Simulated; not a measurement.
# HfF6Rb2, r2SCAN: a self-consistent calculation at fixed positions

Program: an electronic-structure code (development build), plane waves with its own PAW datasets. The cell is a slab in vacuum. It was generated, and needn't be a real material.

## Input

Lengths are in Å, energies in eV and positions fractional. Keys for the starting density, mixing and convergence are left out.

```yaml
crystal:
  lattice:
    - [6.532588, 0.0, 0.0]
    - [-0.3403, -4.871004, 0.0]
    - [0.0, 0.0, 20.50824257]
  atoms:
    - { symbol: Hf, position: [0.772562, 0.01259, 0.50187706] }
    - { symbol: F, position: [0.009197, 0.210517, 0.45663726] }
    - { symbol: F, position: [0.787786, 0.221062, 0.5855325] }
    - { symbol: F, position: [0.513837, 0.217358, 0.45379502] }
    - { symbol: F, position: [0.529932, 0.784151, 0.54123366] }
    - { symbol: F, position: [0.027365, 0.800297, 0.5444304] }
    - { symbol: F, position: [0.755258, 0.783998, 0.41501102] }
    - { symbol: Rb, position: [0.259421, 0.709997, 0.4144675] }
    - { symbol: Rb, position: [0.286583, 0.31856, 0.58385277] }
kpoints:
  mp_grid: { grid: [3, 4, 1], shift: [0.0, 0.5, 0.0] }
magnetization:
  spin_polarized: false
scf:
  occupations: { method: fermi_dirac }
  lower_state_search: "off"
hamiltonian:
  pseudopotentials: { kind: paw }
  xc: r2scan
efield:
  axis: 3
  dipole_correction: true
basis:
  ecutwfc: 500
```

## Result

- Free energy: -27161.5577 eV per cell, -3017.9509 eV per atom (its zero depends on the PAW datasets)
- Energy extrapolated to zero smearing: -27161.5577 eV per cell
- Valence electrons: 86
- k-points at the start of the run: 6
- Spin: not polarised

Electrons near each atom are the smooth valence density's integral over a sphere (radii in Å: Hf 1.40, F 0.96, Rb 1.40). The spheres may overlap, only waves up to 11 Å⁻¹ are summed, and the values aren't ionic charges.

| Atom | Electrons |
|---|---|
| Hf 1 | 24.04 |
| F 2 | 6.76 |
| F 3 | 6.75 |
| F 4 | 6.69 |
| F 5 | 6.75 |
| F 6 | 6.70 |
| F 7 | 6.71 |
| Rb 8 | 7.43 |
| Rb 9 | 7.44 |

Long-wave Fourier components of the smooth valence density, as its integral over the cell times exp(-iG·r), in electrons:

| h k l | d, Å | Re | Im |
|---|---|---|---|
| 0 0 1 | 20.508 | -79.8 | 0.05 |
| 0 0 2 | 10.254 | 63.1 | -0.19 |
| 0 0 3 | 6.836 | -40.9 | 0.44 |
| 1 0 0 | 6.517 | 3.04 | 22.4 |
| 1 0 1 | 6.211 | -3.29 | -21.9 |
| 1 0 -1 | 6.211 | -2.79 | -22.8 |
| 1 0 2 | 5.500 | 3.45 | 21.1 |
| 1 0 -2 | 5.500 | 2.57 | 22.6 |
| 0 0 4 | 5.127 | 19.4 | -0.80 |
| 0 1 0 | 4.871 | 26.1 | -1.44 |
| 0 1 1 | 4.739 | -20.2 | 1.19 |
| 0 1 -1 | 4.739 | -31.5 | 1.72 |
| 1 0 3 | 4.717 | -3.44 | -19.9 |
| 1 0 -3 | 4.717 | -2.37 | -21.7 |

This state isn't known to be the ground state.
